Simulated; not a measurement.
# K4Cl8Cr2, BLYP: a self-consistent calculation at fixed positions

Program: an electronic-structure code (development build), plane waves with its own PAW datasets. The cell is a known structure type with other elements put in, then strained and with its atoms displaced. It was generated, and needn't be a real material.

## Input

Lengths are in Å, energies in eV and positions fractional. Keys for the starting density, mixing and convergence are left out.

```yaml
crystal:
  lattice:
    - [4.31565, 0.003984, -0.00301]
    - [0.011717, 12.748099, 0.003044]
    - [-0.333222, 0.001524, 7.631128]
  atoms:
    - { symbol: K, position: [0.513528, 0.179979, 0.406272] }
    - { symbol: K, position: [0.485407, 0.682205, 0.102334] }
    - { symbol: K, position: [0.488252, 0.825998, 0.587433] }
    - { symbol: K, position: [0.519063, 0.322408, 0.90128] }
    - { symbol: Cl, position: [0.00369, 0.197118, 0.113913] }
    - { symbol: Cl, position: [0.998243, 0.699324, 0.391086] }
    - { symbol: Cl, position: [0.98679, 0.804384, 0.874849] }
    - { symbol: Cl, position: [0.001913, 0.303427, 0.625846] }
    - { symbol: Cr, position: [0.9902, 0.996379, 0.999204] }
    - { symbol: Cr, position: [0.003773, 0.499743, 0.499066] }
    - { symbol: Cl, position: [0.436, 0.952717, 0.249496] }
    - { symbol: Cl, position: [0.559838, 0.454061, 0.254329] }
    - { symbol: Cl, position: [0.564257, 0.044939, 0.749853] }
    - { symbol: Cl, position: [0.451449, 0.547316, 0.743265] }
kpoints:
  mp_grid: { grid: [4, 2, 3], shift: [0.5, 0.0, 0.5] }
magnetization:
  spin_polarized: false
scf:
  occupations: { method: gaussian, width: 0.0355 }
  lower_state_search: "off"
hamiltonian:
  pseudopotentials: { kind: paw }
  xc: blyp
basis:
  ecutwfc: 420
```

## Result

- Free energy: -21636.0390 eV per cell, -1545.4314 eV per atom (its zero depends on the PAW datasets)
- Energy extrapolated to zero smearing: -21636.0050 eV per cell
- Valence electrons: 120
- k-points at the start of the run: 12
- Spin: not polarised

Electrons near each atom are the smooth valence density's integral over a sphere (radii in Å: K 1.40, Cl 1.28, Cr 1.40). The spheres may overlap, only waves up to 11 Å⁻¹ are summed, and the values aren't ionic charges.

| Atom | Electrons |
|---|---|
| K 1 | 7.83 |
| K 2 | 7.82 |
| K 3 | 7.84 |
| K 4 | 7.84 |
| Cl 5 | 6.20 |
| Cl 6 | 6.21 |
| Cl 7 | 6.20 |
| Cl 8 | 6.21 |
| Cr 9 | 12.58 |
| Cr 10 | 12.57 |
| Cl 11 | 6.16 |
| Cl 12 | 6.15 |
| Cl 13 | 6.16 |
| Cl 14 | 6.15 |

Long-wave Fourier components of the smooth valence density, as its integral over the cell times exp(-iG·r), in electrons:

| h k l | d, Å | Re | Im |
|---|---|---|---|
| 0 1 0 | 12.748 | 0.42 | 0.41 |
| 0 0 1 | 7.631 | -1.10 | 0.43 |
| 0 1 1 | 6.549 | 21.0 | -0.47 |
| 0 1 -1 | 6.546 | 19.7 | -0.59 |
| 0 2 0 | 6.374 | 7.02 | 1.55 |
| 0 2 1 | 4.893 | -9.47 | 0.68 |
| 0 2 -1 | 4.891 | 9.12 | 0.26 |
| 1 0 0 | 4.311 | -2.28 | 1.33 |
| 0 3 0 | 4.249 | -0.28 | 1.01 |
| 1 1 0 | 4.087 | 3.60 | 0.73 |
| 1 -1 0 | 4.082 | -3.51 | 0.57 |
| 1 0 -1 | 3.827 | 1.71 | 0.41 |
| 0 0 2 | 3.815 | 12.7 | 0.12 |
| 0 3 1 | 3.713 | 28.1 | 0.93 |

This state isn't known to be the ground state.
